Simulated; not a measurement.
# Lu2I2O2, r2SCAN: a self-consistent calculation at fixed positions

Program: an electronic-structure code (development build), plane waves with its own PAW datasets. The cell is strained, with displaced atoms. It was generated, and needn't be a real material.

## Input

Lengths are in Å, energies in eV and positions fractional. Keys for the starting density, mixing and convergence are left out.

```yaml
crystal:
  lattice:
    - [3.680858, -0.029812, -0.103044]
    - [-0.029812, 3.758034, 0.097525]
    - [-0.2454, 0.232255, 9.068045]
  atoms:
    - { symbol: Lu, position: [0.719252, 0.732359, 0.383451] }
    - { symbol: Lu, position: [0.255001, 0.254768, 0.60954] }
    - { symbol: I, position: [0.249106, 0.269031, 0.172748] }
    - { symbol: I, position: [0.759695, 0.680411, 0.818826] }
    - { symbol: O, position: [0.785126, 0.2373, 0.488224] }
    - { symbol: O, position: [0.222023, 0.743242, 0.481526] }
kpoints:
  mp_grid: { grid: [5, 5, 2], shift: [0.5, 0.0, 0.5] }
magnetization:
  spin_polarized: false
scf:
  occupations: { method: fermi_dirac }
  lower_state_search: "off"
hamiltonian:
  pseudopotentials: { kind: paw }
  xc: r2scan
basis:
  ecutwfc: 500
```

## Result

- Free energy: -45691.7759 eV per cell, -7615.2960 eV per atom (its zero depends on the PAW datasets)
- Energy extrapolated to zero smearing: -45691.7759 eV per cell
- Valence electrons: 96
- k-points at the start of the run: 25
- Spin: not polarised

Electrons near each atom are the smooth valence density's integral over a sphere (radii in Å: Lu 1.40, I 1.40, O 0.95). The spheres may overlap, only waves up to 11 Å⁻¹ are summed, and the values aren't ionic charges.

| Atom | Electrons |
|---|---|
| Lu 1 | 23.42 |
| Lu 2 | 23.20 |
| I 3 | 15.21 |
| I 4 | 15.19 |
| O 5 | 5.92 |
| O 6 | 5.92 |

Long-wave Fourier components of the smooth valence density, as its integral over the cell times exp(-iG·r), in electrons:

| h k l | d, Å | Re | Im |
|---|---|---|---|
| 0 0 1 | 9.049 | -33.4 | -1.58 |
| 0 0 2 | 4.524 | 0.70 | 1.45 |
| 0 1 0 | 3.754 | -9.05 | -1.14 |
| 1 0 0 | 3.676 | -1.52 | -0.41 |
| 0 1 1 | 3.532 | 3.98 | -2.59 |
| 1 0 -1 | 3.473 | -1.81 | -2.19 |
| 0 1 -1 | 3.407 | -5.78 | 1.79 |
| 1 0 1 | 3.343 | 4.86 | 2.59 |
| 0 0 3 | 3.016 | -10.3 | -3.00 |
| 0 1 2 | 2.964 | -45.8 | -5.43 |
| 1 0 -2 | 2.932 | 49.5 | -0.33 |
| 0 1 -2 | 2.819 | 50.7 | 1.69 |
| 1 0 2 | 2.780 | -45.9 | -4.14 |
| 1 -1 0 | 2.645 | 40.4 | -1.19 |

This state isn't known to be the ground state.
